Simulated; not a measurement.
# Pr4Sn2S9Se, a composed functional: a self-consistent calculation at fixed positions

Program: an electronic-structure code (development build), plane waves with its own PAW datasets. The cell is a crystal's, with a point defect. It was generated, and needn't be a real material.

## Input

Lengths are in Å, energies in eV and positions fractional. Keys for the starting density, mixing and convergence are left out.

```yaml
crystal:
  lattice:
    - [7.571211, 0.176463, -0.02604]
    - [0.253078, 11.17984, 0.153203]
    - [-0.013141, 0.05391, 3.966754]
  atoms:
    - { symbol: Pr, position: [0.435644, 0.189811, 0.553677] }
    - { symbol: Pr, position: [0.557731, 0.844706, 0.486463] }
    - { symbol: Pr, position: [0.89755, 0.346217, 0.485358] }
    - { symbol: Pr, position: [0.035737, 0.665757, 0.423709] }
    - { symbol: Sn, position: [0.992505, 0.987303, 0.970385] }
    - { symbol: Sn, position: [0.542699, 0.51835, 0.995311] }
    - { symbol: S, position: [0.823832, 0.09596, 0.504257] }
    - { symbol: Se, position: [0.162542, 0.889739, 0.553694] }
    - { symbol: S, position: [0.329776, 0.424949, 0.534069] }
    - { symbol: S, position: [0.725388, 0.580828, 0.517251] }
    - { symbol: S, position: [0.138255, 0.21767, 0.992317] }
    - { symbol: S, position: [0.828203, 0.792691, 0.910553] }
    - { symbol: S, position: [0.642225, 0.284883, 0.023136] }
    - { symbol: S, position: [0.384422, 0.705451, 0.944403] }
    - { symbol: S, position: [0.518744, 0.001096, 0.974546] }
    - { symbol: S, position: [0.991516, 0.515673, 0.994209] }
kpoints:
  mp_grid: { grid: [3, 2, 5], shift: [0.0, 0.5, 0.0] }
magnetization:
  spin_polarized: false
scf:
  occupations: { method: fermi_dirac, width: 0.0114 }
  lower_state_search: "off"
hamiltonian:
  pseudopotentials: { kind: paw }
  xc: { exchange: rpbe, correlation: none }
basis:
  ecutwfc: 420
```

## Result

- Free energy: -52775.3729 eV per cell, -3298.4608 eV per atom (its zero depends on the PAW datasets)
- Energy extrapolated to zero smearing: -52775.3589 eV per cell
- Valence electrons: 150
- k-points at the start of the run: 15
- Spin: not polarised

Electrons near each atom are the smooth valence density's integral over a sphere (radii in Å: Pr 1.40, Sn 1.40, S 1.32, Se 1.40). The spheres may overlap, only waves up to 11 Å⁻¹ are summed, and the values aren't ionic charges.

| Atom | Electrons |
|---|---|
| Pr 1 | 10.43 |
| Pr 2 | 10.50 |
| Pr 3 | 10.41 |
| Pr 4 | 10.60 |
| Sn 5 | 12.33 |
| Sn 6 | 12.31 |
| S 7 | 5.39 |
| Se 8 | 15.32 |
| S 9 | 5.33 |
| S 10 | 5.58 |
| S 11 | 5.33 |
| S 12 | 5.52 |
| S 13 | 5.49 |
| S 14 | 5.49 |
| S 15 | 5.51 |
| S 16 | 5.56 |

Long-wave Fourier components of the smooth valence density, as its integral over the cell times exp(-iG·r), in electrons:

| h k l | d, Å | Re | Im |
|---|---|---|---|
| 0 1 0 | 11.168 | 4.77 | 9.02 |
| 1 0 0 | 7.565 | 5.02 | 2.34 |
| 1 1 0 | 6.402 | 13.0 | -4.04 |
| 1 -1 0 | 6.133 | 3.37 | -15.4 |
| 0 2 0 | 5.584 | 5.89 | 10.5 |
| 1 2 0 | 4.595 | 8.20 | 7.44 |
| 1 -2 0 | 4.397 | -0.51 | -1.92 |
| 0 0 1 | 3.966 | -11.0 | 9.00 |
| 2 0 0 | 3.783 | 28.2 | -6.75 |
| 0 1 1 | 3.770 | -6.05 | 3.71 |
| 0 3 0 | 3.723 | -6.25 | 17.7 |
| 0 1 -1 | 3.705 | -4.30 | -10.6 |
| 2 1 0 | 3.634 | 14.4 | -4.09 |
| 2 -1 0 | 3.534 | -14.8 | -8.89 |

This state isn't known to be the ground state.
